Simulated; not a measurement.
# Te6Ag7Sb, r2SCAN: a self-consistent calculation at fixed positions

Program: an electronic-structure code (development build), plane waves with its own PAW datasets. The cell is a known structure type with other elements put in, at an estimated volume. It was generated, and needn't be a real material.

## Input

Lengths are in Å, energies in eV and positions fractional. Keys for the starting density, mixing and convergence are left out.

```yaml
crystal:
  lattice:
    - [7.082695, 0.0, 0.0]
    - [-3.541347, 6.1338, 0.0]
    - [0.0, -4.089196, 6.603336]
  atoms:
    - { symbol: Te, position: [0.402, 0.194, 0.246] }
    - { symbol: Te, position: [0.052, 0.454, 0.246] }
    - { symbol: Te, position: [0.792, 0.844, 0.246] }
    - { symbol: Ag, position: [0.44, 0.58, 0.33] }
    - { symbol: Ag, position: [0.75, 0.19, 0.33] }
    - { symbol: Ag, position: [0.14, 0.89, 0.33] }
    - { symbol: Te, position: [0.888, 0.516, 0.754] }
    - { symbol: Te, position: [0.238, 0.126, 0.754] }
    - { symbol: Te, position: [0.628, 0.866, 0.754] }
    - { symbol: Ag, position: [0.53, 0.45, 0.67] }
    - { symbol: Ag, position: [0.22, 0.75, 0.67] }
    - { symbol: Ag, position: [0.92, 0.14, 0.67] }
    - { symbol: Ag, position: [0.67, 0.34, 0.01] }
    - { symbol: Sb, position: [0.0, 0.0, 0.0] }
kpoints:
  mp_grid: { grid: [3, 4, 3], shift: [0.5, 0.0, 0.5] }
magnetization:
  spin_polarized: false
scf:
  occupations: { method: fermi_dirac }
  lower_state_search: "off"
hamiltonian:
  pseudopotentials: { kind: paw }
  xc: r2scan
basis:
  ecutwfc: 500
```

## Result

- Free energy: -101682.6275 eV per cell, -7263.0448 eV per atom (its zero depends on the PAW datasets)
- Energy extrapolated to zero smearing: -101682.5387 eV per cell
- Valence electrons: 244
- k-points at the start of the run: 19
- Spin: not polarised

Electrons near each atom are the smooth valence density's integral over a sphere (radii in Å: Te 1.40, Ag 1.40, Sb 1.40). The spheres may overlap, only waves up to 11 Å⁻¹ are summed, and the values aren't ionic charges.

| Atom | Electrons |
|---|---|
| Te 1 | 14.66 |
| Te 2 | 14.65 |
| Te 3 | 14.66 |
| Ag 4 | 18.59 |
| Ag 5 | 18.59 |
| Ag 6 | 18.59 |
| Te 7 | 14.65 |
| Te 8 | 14.65 |
| Te 9 | 14.65 |
| Ag 10 | 18.60 |
| Ag 11 | 18.60 |
| Ag 12 | 18.60 |
| Ag 13 | 18.18 |
| Sb 14 | 13.46 |

Long-wave Fourier components of the smooth valence density, as its integral over the cell times exp(-iG·r), in electrons:

| h k l | d, Å | Re | Im |
|---|---|---|---|
| 0 0 1 | 6.603 | -17.4 | -1.07 |
| 0 1 -1 | 5.859 | 8.25 | -13.1 |
| 1 0 0 | 5.859 | 8.25 | 13.1 |
| 1 -1 0 | 5.859 | 8.25 | -13.1 |
| 0 1 0 | 5.215 | 6.66 | -15.4 |
| 1 0 -1 | 5.215 | 6.66 | 15.4 |
| 1 -1 1 | 5.215 | 6.66 | -15.4 |
| 1 0 1 | 3.853 | 4.66 | 18.5 |
| 1 -1 -1 | 3.853 | 4.66 | -18.5 |
| 0 1 -2 | 3.853 | 4.66 | -18.5 |
| 1 -2 1 | 3.541 | -47.0 | 0.00 |
| 1 1 -1 | 3.541 | -47.0 | 0.01 |
| 2 -1 0 | 3.541 | -47.0 | 0.00 |
| 0 1 1 | 3.328 | -0.21 | -14.1 |

This state isn't known to be the ground state.
